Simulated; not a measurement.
# Cu2Ti4S8, PBE: a self-consistent calculation at fixed positions

Program: an electronic-structure code (development build), plane waves with its own PAW datasets. The cell is a slab in vacuum. It was generated, and needn't be a real material.

## Input

Lengths are in Å, energies in eV and positions fractional. Keys for the starting density, mixing and convergence are left out.

```yaml
crystal:
  lattice:
    - [7.10285, 0.0, 0.0]
    - [-3.101555, 6.09479, 0.0]
    - [0.0, 0.0, 13.985852]
  atoms:
    - { symbol: Cu, position: [0.214372, 0.314316, 0.218716] }
    - { symbol: Cu, position: [0.536395, 0.958999, 0.110747] }
    - { symbol: Ti, position: [0.232846, 0.799533, 0.376371] }
    - { symbol: Ti, position: [0.715418, 0.307039, 0.369208] }
    - { symbol: Ti, position: [0.722617, 0.783916, 0.374883] }
    - { symbol: Ti, position: [0.888875, 0.623916, 0.166598] }
    - { symbol: S, position: [0.58235, 0.47863, 0.284324] }
    - { symbol: S, position: [0.714026, 0.309885, 0.057717] }
    - { symbol: S, position: [0.027633, 0.444316, 0.278136] }
    - { symbol: S, position: [0.556084, 0.980015, 0.273504] }
    - { symbol: S, position: [0.03567, 0.92324, 0.267013] }
    - { symbol: S, position: [0.192277, 0.782647, 0.055222] }
    - { symbol: S, position: [0.201625, 0.284312, 0.051454] }
    - { symbol: S, position: [0.720048, 0.798766, 0.055506] }
kpoints:
  mp_grid: { grid: [3, 3, 1], shift: [0.0, 0.0, 0.0] }
magnetization:
  spin_polarized: false
scf:
  occupations: { method: fermi_dirac }
  lower_state_search: "off"
hamiltonian:
  pseudopotentials: { kind: paw }
  xc: pbe
basis:
  ecutwfc: 420
```

## Result

- Free energy: -30466.1446 eV per cell, -2176.1532 eV per atom (its zero depends on the PAW datasets)
- Energy extrapolated to zero smearing: -30465.8004 eV per cell
- Valence electrons: 134
- k-points at the start of the run: 5
- Spin: not polarised

Electrons near each atom are the smooth valence density's integral over a sphere (radii in Å: Cu 1.40, Ti 1.40, S 1.32). The spheres may overlap, only waves up to 11 Å⁻¹ are summed, and the values aren't ionic charges.

| Atom | Electrons |
|---|---|
| Cu 1 | 18.67 |
| Cu 2 | 18.78 |
| Ti 3 | 10.60 |
| Ti 4 | 11.05 |
| Ti 5 | 10.80 |
| Ti 6 | 10.98 |
| S 7 | 5.60 |
| S 8 | 5.11 |
| S 9 | 5.59 |
| S 10 | 5.39 |
| S 11 | 5.44 |
| S 12 | 5.08 |
| S 13 | 4.89 |
| S 14 | 5.11 |

Long-wave Fourier components of the smooth valence density, as its integral over the cell times exp(-iG·r), in electrons:

| h k l | d, Å | Re | Im |
|---|---|---|---|
| 0 0 1 | 13.986 | 17.8 | -95.8 |
| 0 0 2 | 6.993 | -23.1 | -8.30 |
| 1 0 0 | 6.330 | -6.22 | 6.13 |
| 0 1 0 | 6.095 | 3.79 | 6.44 |
| 1 -1 0 | 5.938 | -11.2 | 0.27 |
| 1 0 1 | 5.767 | -3.92 | -2.67 |
| 1 0 -1 | 5.767 | -6.26 | -5.24 |
| 0 1 1 | 5.587 | 7.72 | -2.06 |
| 0 1 -1 | 5.587 | 6.29 | -4.70 |
| 1 -1 1 | 5.465 | -2.54 | 10.7 |
| 1 -1 -1 | 5.465 | -3.92 | 3.07 |
| 1 0 2 | 4.693 | -16.6 | 15.0 |
| 1 0 -2 | 4.693 | -2.83 | 5.35 |
| 0 0 3 | 4.662 | 10.5 | -19.3 |

This state isn't known to be the ground state.
